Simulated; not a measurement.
# CoH3Ho, r2SCAN +U: a self-consistent calculation at fixed positions

Program: an electronic-structure code (development build), plane waves with its own PAW datasets. The cell is a known structure type with other elements put in, at an estimated volume. It was generated, and needn't be a real material.

## Input

Lengths are in Å, energies in eV and positions fractional. Keys for the starting density, mixing and convergence are left out.

```yaml
crystal:
  lattice:
    - [3.60041746, 0.0, 0.0]
    - [0.0, 3.60041746, 0.0]
    - [0.0, 0.0, 3.60041746]
  atoms:
    - { symbol: Co, position: [0.0, 0.0, 0.0] }
    - { symbol: H, position: [0.5, 0.0, 0.0] }
    - { symbol: H, position: [0.0, 0.5, 0.0] }
    - { symbol: H, position: [0.0, 0.0, 0.5] }
    - { symbol: Ho, position: [0.5, 0.5, 0.5] }
kpoints:
  mp_grid: { grid: [5, 5, 5], shift: [0.5, 0.5, 0.5] }
magnetization:
  spin_polarized: true
scf:
  occupations: { method: fermi_dirac }
hamiltonian:
  pseudopotentials: { kind: paw }
  xc: r2scan
  hubbard:
    projectors: all-electron-ortho-atomic
    sites:
      - { species: Co, l: d, u_eff: 6.48 }
      - { species: Ho, l: f, u_eff: 3.21 }
basis:
  ecutwfc: 500
```

## Result

- Free energy: -16511.4592 eV per cell, -3302.2918 eV per atom (its zero depends on the PAW datasets)
- Energy extrapolated to zero smearing: -16511.4584 eV per cell
- Valence electrons: 41
- k-points at the start of the run: 63 (the crystal's symmetry wasn't imposed)
- Spin: collinear
- Total spin moment of the cell: about 5.0 μB

Electrons near each atom are the smooth valence density's integral over a sphere (radii in Å: Co 1.39, H 0.66, Ho 1.40). The spheres may overlap, only waves up to 11 Å⁻¹ are summed, and the values aren't ionic charges. The spin moments are the program's own, from other spheres that don't overlap.

| Atom | Electrons | Spin moment, μB |
|---|---|---|
| Co 1 | 16.79 | 1.63 |
| H 2 | 0.71 | -0.01 |
| H 3 | 0.71 | -0.01 |
| H 4 | 0.71 | -0.01 |
| Ho 5 | 19.08 | 3.04 |

Long-wave Fourier components of the smooth valence density, as its integral over the cell times exp(-iG·r), in electrons:

| h k l | d, Å | Re | Im |
|---|---|---|---|
| 0 0 1 | 3.600 | -0.73 | 0.00 |
| 0 1 0 | 3.600 | -0.73 | 0.00 |
| 1 0 0 | 3.600 | -0.73 | 0.00 |
| 0 1 1 | 2.546 | 23.0 | 0.00 |
| 0 1 -1 | 2.546 | 23.0 | 0.00 |
| 1 0 1 | 2.546 | 23.0 | 0.00 |
| 1 0 -1 | 2.546 | 23.0 | 0.00 |
| 1 1 0 | 2.546 | 23.0 | 0.00 |
| 1 -1 0 | 2.546 | 23.0 | 0.00 |
| 1 1 1 | 2.079 | -1.52 | 0.00 |
| 1 1 -1 | 2.079 | -1.52 | 0.00 |
| 1 -1 1 | 2.079 | -1.52 | 0.00 |
| 1 -1 -1 | 2.079 | -1.52 | 0.00 |
| 0 0 2 | 1.800 | 18.1 | 0.00 |

This state isn't known to be the ground state. An open f shell has many self-consistent states, and a run often ends in a higher one.
